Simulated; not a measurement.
# Cl8PdHg2Rb2, a composed functional: a self-consistent calculation at fixed positions

Program: an electronic-structure code (development build), plane waves with its own PAW datasets. The cell is a known structure type with other elements put in, at an estimated volume. It was generated, and needn't be a real material.

## Input

Lengths are in Å, energies in eV and positions fractional. Keys for the starting density, mixing and convergence are left out.

```yaml
crystal:
  lattice:
    - [5.72093978, 3.42570972, 0.0]
    - [5.72093978, -3.42570972, 0.0]
    - [3.30119301, 0.0, -9.32227339]
  atoms:
    - { symbol: Cl, position: [0.9144, 0.9144, 0.695] }
    - { symbol: Cl, position: [0.0856, 0.0856, 0.305] }
    - { symbol: Pd, position: [0.0, 0.0, 0.0] }
    - { symbol: Cl, position: [0.3484, 0.3484, 0.4979] }
    - { symbol: Cl, position: [0.6516, 0.6516, 0.5021] }
    - { symbol: Cl, position: [0.8968, 0.373, 0.8663] }
    - { symbol: Cl, position: [0.627, 0.1032, 0.1337] }
    - { symbol: Cl, position: [0.1032, 0.627, 0.1337] }
    - { symbol: Cl, position: [0.373, 0.8968, 0.8663] }
    - { symbol: Hg, position: [0.1321, 0.1321, 0.6074] }
    - { symbol: Hg, position: [0.8679, 0.8679, 0.3926] }
    - { symbol: Rb, position: [0.3973, 0.3973, 0.8335] }
    - { symbol: Rb, position: [0.6027, 0.6027, 0.1665] }
kpoints:
  mp_grid: { grid: [3, 3, 2], shift: [0.5, 0.5, 0.5] }
magnetization:
  spin_polarized: false
scf:
  occupations: { method: fermi_dirac, width: 0.0233 }
  lower_state_search: "off"
hamiltonian:
  pseudopotentials: { kind: paw }
  xc: { exchange: { rpw86: 0.14, b88: 0.86 }, correlation: pbe }
basis:
  ecutwfc: 420
```

## Result

- Free energy: -49975.8136 eV per cell, -3844.2934 eV per atom (its zero depends on the PAW datasets)
- Energy extrapolated to zero smearing: -49975.8136 eV per cell
- Valence electrons: 132
- k-points at the start of the run: 6
- Spin: not polarised

Electrons near each atom are the smooth valence density's integral over a sphere (radii in Å: Cl 1.28, Pd 1.40, Hg 1.40, Rb 1.40). The spheres may overlap, only waves up to 11 Å⁻¹ are summed, and the values aren't ionic charges.

| Atom | Electrons |
|---|---|
| Cl 1 | 6.20 |
| Cl 2 | 6.20 |
| Pd 3 | 17.36 |
| Cl 4 | 6.21 |
| Cl 5 | 6.21 |
| Cl 6 | 6.24 |
| Cl 7 | 6.24 |
| Cl 8 | 6.24 |
| Cl 9 | 6.24 |
| Hg 10 | 18.53 |
| Hg 11 | 18.53 |
| Rb 12 | 7.45 |
| Rb 13 | 7.45 |

Long-wave Fourier components of the smooth valence density, as its integral over the cell times exp(-iG·r), in electrons:

| h k l | d, Å | Re | Im |
|---|---|---|---|
| 0 0 1 | 9.322 | -4.23 | 0.00 |
| 0 1 0 | 5.783 | 32.3 | 0.00 |
| 1 0 0 | 5.783 | 32.3 | 0.00 |
| 1 1 1 | 5.537 | 37.4 | 0.00 |
| 1 1 0 | 5.393 | 15.0 | 0.00 |
| 0 1 1 | 5.363 | 14.2 | 0.00 |
| 1 0 1 | 5.363 | 14.2 | 0.00 |
| 0 0 2 | 4.661 | 15.7 | 0.00 |
| 0 1 -1 | 4.562 | -20.2 | 0.00 |
| 1 0 -1 | 4.562 | -20.2 | 0.00 |
| 1 1 2 | 4.309 | -9.36 | 0.00 |
| 1 1 -1 | 4.111 | 1.86 | 0.00 |
| 0 1 2 | 3.995 | -0.60 | 0.00 |
| 1 0 2 | 3.995 | -0.60 | 0.00 |

This state isn't known to be the ground state.
